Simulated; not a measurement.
# Pb4Sb4O8Cl4, r2SCAN: a self-consistent calculation at fixed positions

Program: an electronic-structure code (development build), plane waves with its own PAW datasets. The cell is disordered. It was generated, and needn't be a real material.

## Input

Lengths are in Å, energies in eV and positions fractional. Keys for the starting density, mixing and convergence are left out.

```yaml
crystal:
  lattice:
    - [7.877927, -0.650003, -1.090894]
    - [-0.269928, 8.134143, -0.431593]
    - [-0.348331, 1.010565, 6.595022]
  atoms:
    - { symbol: Pb, position: [0.965919, 0.132528, 0.988378] }
    - { symbol: Pb, position: [0.664521, 0.073474, 0.611732] }
    - { symbol: Pb, position: [0.556215, 0.338742, 0.879829] }
    - { symbol: Pb, position: [0.550934, 0.804939, 0.966893] }
    - { symbol: Sb, position: [0.304293, 0.132412, 0.332399] }
    - { symbol: Sb, position: [0.176365, 0.454347, 0.832211] }
    - { symbol: Sb, position: [0.104586, 0.443875, 0.331855] }
    - { symbol: Sb, position: [0.429362, 0.636577, 0.556104] }
    - { symbol: O, position: [0.09686, 0.864658, 0.274755] }
    - { symbol: O, position: [0.539536, 0.36937, 0.466789] }
    - { symbol: O, position: [0.109332, 0.734388, 0.599882] }
    - { symbol: O, position: [0.745505, 0.624945, 0.792379] }
    - { symbol: O, position: [0.540739, 0.862742, 0.334107] }
    - { symbol: O, position: [0.571688, 0.086348, 0.166565] }
    - { symbol: O, position: [0.902634, 0.675025, 0.344424] }
    - { symbol: O, position: [0.398791, 0.490232, 0.19176] }
    - { symbol: Cl, position: [0.75614, 0.329659, 0.294207] }
    - { symbol: Cl, position: [0.832782, 0.948826, 0.323066] }
    - { symbol: Cl, position: [0.019487, 0.703716, 0.992991] }
    - { symbol: Cl, position: [0.211787, 0.956753, 0.818599] }
kpoints:
  mp_grid: { grid: [3, 3, 3], shift: [0.0, 0.0, 0.0] }
magnetization:
  spin_polarized: false
scf:
  occupations: { method: methfessel_paxton, width: 0.0979 }
  lower_state_search: "off"
hamiltonian:
  pseudopotentials: { kind: paw }
  xc: r2scan
basis:
  ecutwfc: 500
```

## Result

- Free energy: -82533.4045 eV per cell, -4126.6702 eV per atom (its zero depends on the PAW datasets)
- Energy extrapolated to zero smearing: -82533.4042 eV per cell
- Valence electrons: 192
- k-points at the start of the run: 14
- Spin: not polarised

Electrons near each atom are the smooth valence density's integral over a sphere (radii in Å: Pb 1.40, Sb 1.40, O 0.95, Cl 1.28). The spheres may overlap, only waves up to 11 Å⁻¹ are summed, and the values aren't ionic charges.

| Atom | Electrons |
|---|---|
| Pb 1 | 11.87 |
| Pb 2 | 11.85 |
| Pb 3 | 11.82 |
| Pb 4 | 11.74 |
| Sb 5 | 12.72 |
| Sb 6 | 12.82 |
| Sb 7 | 12.76 |
| Sb 8 | 12.74 |
| O 9 | 5.29 |
| O 10 | 5.40 |
| O 11 | 5.24 |
| O 12 | 5.34 |
| O 13 | 5.41 |
| O 14 | 5.39 |
| O 15 | 5.23 |
| O 16 | 5.35 |
| Cl 17 | 6.14 |
| Cl 18 | 6.08 |
| Cl 19 | 6.03 |
| Cl 20 | 6.12 |

Long-wave Fourier components of the smooth valence density, as its integral over the cell times exp(-iG·r), in electrons:

| h k l | d, Å | Re | Im |
|---|---|---|---|
| 0 1 0 | 8.077 | -5.65 | -1.46 |
| 1 0 0 | 7.789 | -13.8 | -8.42 |
| 0 0 1 | 6.526 | -2.11 | -11.0 |
| 1 -1 0 | 5.874 | -3.86 | 14.0 |
| 1 0 -1 | 5.548 | 13.0 | 13.5 |
| 1 1 0 | 5.373 | -1.21 | 21.2 |
| 0 1 1 | 5.291 | -3.19 | -15.5 |
| 0 1 -1 | 4.886 | 11.1 | 5.57 |
| 1 -1 -1 | 4.885 | 14.1 | 4.60 |
| 1 0 1 | 4.591 | 5.52 | -3.79 |
| 1 1 -1 | 4.314 | 0.28 | -24.9 |
| 0 2 0 | 4.038 | 7.19 | -3.29 |
| 1 1 1 | 3.999 | 0.32 | 4.66 |
| 1 -1 1 | 3.983 | 1.81 | 3.30 |

This state isn't known to be the ground state.
